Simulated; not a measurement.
# Mn2Ni2O2P2, revPBE: a self-consistent calculation at fixed positions

Program: an electronic-structure code (development build), plane waves with its own PAW datasets. The cell is a known structure type with other elements put in, at an estimated volume. It was generated, and needn't be a real material.

## Input

Lengths are in Å, energies in eV and positions fractional. Keys for the starting density, mixing and convergence are left out.

```yaml
crystal:
  lattice:
    - [3.670867, 0.0, 0.0]
    - [0.0, 3.670867, 0.0]
    - [0.0, 0.0, 7.34881]
  atoms:
    - { symbol: Mn, position: [0.25, 0.25, 0.1531] }
    - { symbol: Mn, position: [0.75, 0.75, 0.8469] }
    - { symbol: Ni, position: [0.75, 0.25, 0.5] }
    - { symbol: Ni, position: [0.25, 0.75, 0.5] }
    - { symbol: O, position: [0.75, 0.25, 0.0] }
    - { symbol: O, position: [0.25, 0.75, 0.0] }
    - { symbol: P, position: [0.25, 0.25, 0.626] }
    - { symbol: P, position: [0.75, 0.75, 0.374] }
kpoints:
  mp_grid: { grid: [5, 5, 3], shift: [0.5, 0.5, 0.5] }
magnetization:
  spin_polarized: false
scf:
  occupations: { method: fermi_dirac, width: 0.0635 }
  lower_state_search: "off"
hamiltonian:
  pseudopotentials: { kind: paw }
  xc: revpbe
basis:
  ecutwfc: 420
```

## Result

- Free energy: -22138.8773 eV per cell, -2767.3597 eV per atom (its zero depends on the PAW datasets)
- Energy extrapolated to zero smearing: -22138.7965 eV per cell
- Valence electrons: 88
- k-points at the start of the run: 12
- Spin: not polarised

Electrons near each atom are the smooth valence density's integral over a sphere (radii in Å: Mn 1.40, Ni 1.38, O 0.95, P 1.39). The spheres may overlap, only waves up to 11 Å⁻¹ are summed, and the values aren't ionic charges.

| Atom | Electrons |
|---|---|
| Mn 1 | 14.15 |
| Mn 2 | 14.15 |
| Ni 3 | 18.98 |
| Ni 4 | 18.98 |
| O 5 | 5.51 |
| O 6 | 5.51 |
| P 7 | 5.67 |
| P 8 | 5.67 |

Long-wave Fourier components of the smooth valence density, as its integral over the cell times exp(-iG·r), in electrons:

| h k l | d, Å | Re | Im |
|---|---|---|---|
| 0 0 1 | 7.349 | -12.6 | 0.00 |
| 0 0 2 | 3.674 | 31.5 | 0.00 |
| 0 1 1 | 3.284 | -14.8 | 0.00 |
| 0 1 -1 | 3.284 | 14.8 | 0.00 |
| 1 0 1 | 3.284 | -14.8 | 0.00 |
| 1 0 -1 | 3.284 | 14.8 | 0.00 |
| 0 1 2 | 2.597 | -20.0 | 0.00 |
| 0 1 -2 | 2.597 | 20.0 | 0.00 |
| 1 0 2 | 2.597 | -20.0 | 0.00 |
| 1 0 -2 | 2.597 | 20.0 | 0.00 |
| 1 1 0 | 2.596 | 11.9 | 0.00 |
| 1 -1 0 | 2.596 | -11.9 | 0.00 |
| 0 0 3 | 2.450 | -32.8 | 0.00 |
| 1 1 1 | 2.447 | -25.7 | 0.00 |

This state isn't known to be the ground state.
